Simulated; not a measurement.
# Ag2Te4Ga2, a composed functional: a self-consistent calculation at fixed positions

Program: an electronic-structure code (development build), plane waves with its own PAW datasets. The cell matches entry 1509354 of the Crystallography Open Database, at 1.034 times its volume per atom.

## Input

Lengths are in Å, energies in eV and positions fractional. Keys for the starting density, mixing and convergence are left out.

```yaml
crystal:
  lattice:
    - [-3.17939614, 3.17939614, 6.03721214]
    - [3.17939614, -3.17939614, 6.03721214]
    - [3.17939614, 3.17939614, -6.03721214]
  atoms:
    - { symbol: Ag, position: [0.0, 0.0, 0.0] }
    - { symbol: Ag, position: [0.75, 0.25, 0.5] }
    - { symbol: Te, position: [0.375, 0.385, 0.51] }
    - { symbol: Te, position: [0.615, 0.125, 0.99] }
    - { symbol: Te, position: [0.875, 0.865, 0.49] }
    - { symbol: Te, position: [0.135, 0.625, 0.01] }
    - { symbol: Ga, position: [0.5, 0.5, 0.0] }
    - { symbol: Ga, position: [0.25, 0.75, 0.5] }
kpoints:
  mp_grid: { grid: [3, 3, 4], shift: [0.5, 0.5, 0.0] }
magnetization:
  spin_polarized: false
scf:
  occupations: { method: fermi_dirac }
  lower_state_search: "off"
hamiltonian:
  pseudopotentials: { kind: paw }
  xc: { exchange: r2scan, correlation: pbesol }
basis:
  ecutwfc: 500
```

## Result

- Free energy: -50836.0438 eV per cell, -6354.5055 eV per atom (its zero depends on the PAW datasets)
- Energy extrapolated to zero smearing: -50836.0437 eV per cell
- Valence electrons: 128
- k-points at the start of the run: 14
- Spin: not polarised

Electrons near each atom are the smooth valence density's integral over a sphere (radii in Å: Ag 1.40, Te 1.40, Ga 1.40). The spheres may overlap, only waves up to 11 Å⁻¹ are summed, and the values aren't ionic charges.

| Atom | Electrons |
|---|---|
| Ag 1 | 18.13 |
| Ag 2 | 18.13 |
| Te 3 | 14.19 |
| Te 4 | 14.19 |
| Te 5 | 14.19 |
| Te 6 | 14.19 |
| Ga 7 | 11.94 |
| Ga 8 | 11.94 |

Long-wave Fourier components of the smooth valence density, as its integral over the cell times exp(-iG·r), in electrons:

| h k l | d, Å | Re | Im |
|---|---|---|---|
| 0 1 0 | 5.626 | 4.16 | -4.16 |
| 0 1 -1 | 5.626 | 4.16 | 4.16 |
| 1 0 0 | 5.626 | 4.16 | 4.16 |
| 1 0 -1 | 5.626 | 4.16 | -4.16 |
| 1 1 -2 | 3.606 | 48.1 | 43.3 |
| 2 0 -1 | 3.606 | 48.1 | -43.3 |
| 0 2 -1 | 3.606 | 48.1 | -43.3 |
| 1 1 0 | 3.606 | 48.1 | 43.3 |
| 2 1 -2 | 3.401 | 5.13 | 5.13 |
| 1 2 -2 | 3.401 | 5.13 | -5.13 |
| 2 1 -1 | 3.401 | 5.13 | -5.13 |
| 1 2 -1 | 3.401 | 5.13 | 5.13 |
| 1 -1 1 | 3.179 | 5.66 | 0.00 |
| 1 -1 -1 | 3.179 | 5.66 | 0.00 |

This state isn't known to be the ground state.
